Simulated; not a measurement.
# MgK6Cr4, a composed functional: a self-consistent calculation at fixed positions

Program: an electronic-structure code (development build), plane waves with its own PAW datasets. The cell is a known structure type with other elements put in, at an estimated volume. It was generated, and needn't be a real material.

## Input

Lengths are in Å, energies in eV and positions fractional. Keys for the starting density, mixing and convergence are left out.

```yaml
crystal:
  lattice:
    - [4.282399, 7.417332, 0.0]
    - [-4.282399, 7.417332, 0.0]
    - [0.0, 0.0, 4.254717]
  atoms:
    - { symbol: Mg, position: [0.0, 0.0, 0.0] }
    - { symbol: K, position: [0.5346, 0.9308, 0.0] }
    - { symbol: K, position: [0.9308, 0.5346, 0.0] }
    - { symbol: K, position: [0.5346, 0.5346, 0.0] }
    - { symbol: K, position: [0.1939, 0.6122, 0.5] }
    - { symbol: K, position: [0.6122, 0.1939, 0.5] }
    - { symbol: K, position: [0.1939, 0.1939, 0.5] }
    - { symbol: Cr, position: [0.3333, 0.3334, 0.0] }
    - { symbol: Cr, position: [0.8133, 0.3734, 0.5] }
    - { symbol: Cr, position: [0.3734, 0.8133, 0.5] }
    - { symbol: Cr, position: [0.8133, 0.8133, 0.5] }
kpoints:
  mp_grid: { grid: [3, 3, 4], shift: [0.0, 0.0, 0.0] }
magnetization:
  spin_polarized: false
scf:
  occupations: { method: fermi_dirac }
  lower_state_search: "off"
hamiltonian:
  pseudopotentials: { kind: paw }
  xc: { exchange: pbe, correlation: lyp }
basis:
  ecutwfc: 420
```

## Result

- Free energy: -24646.3276 eV per cell, -2240.5752 eV per atom (its zero depends on the PAW datasets)
- Energy extrapolated to zero smearing: -24645.5966 eV per cell
- Valence electrons: 120
- k-points at the start of the run: 12
- Spin: not polarised

Electrons near each atom are the smooth valence density's integral over a sphere (radii in Å: Mg 1.40, K 1.40, Cr 1.40). The spheres may overlap, only waves up to 11 Å⁻¹ are summed, and the values aren't ionic charges.

| Atom | Electrons |
|---|---|
| Mg 1 | 8.75 |
| K 2 | 8.06 |
| K 3 | 8.06 |
| K 4 | 8.06 |
| K 5 | 8.06 |
| K 6 | 8.06 |
| K 7 | 8.06 |
| Cr 8 | 13.17 |
| Cr 9 | 12.98 |
| Cr 10 | 12.98 |
| Cr 11 | 12.98 |

Long-wave Fourier components of the smooth valence density, as its integral over the cell times exp(-iG·r), in electrons:

| h k l | d, Å | Re | Im |
|---|---|---|---|
| 0 1 0 | 7.417 | -5.16 | 0.46 |
| 1 1 0 | 7.417 | -5.16 | -0.45 |
| 1 0 0 | 7.417 | -5.16 | 0.45 |
| 1 2 0 | 4.282 | 1.18 | -0.01 |
| 1 -1 0 | 4.282 | 1.18 | 0.01 |
| 2 1 0 | 4.282 | 1.18 | 0.00 |
| 0 0 1 | 4.255 | -14.4 | 0.00 |
| 0 2 0 | 3.709 | -6.13 | 21.1 |
| 2 2 0 | 3.709 | -6.14 | -21.1 |
| 2 0 0 | 3.709 | -6.14 | 21.1 |
| 0 1 1 | 3.691 | -4.06 | -8.98 |
| 0 1 -1 | 3.691 | -4.06 | -8.98 |
| 1 0 1 | 3.691 | -4.05 | -8.99 |
| 1 0 -1 | 3.691 | -4.05 | -8.99 |

This state isn't known to be the ground state.
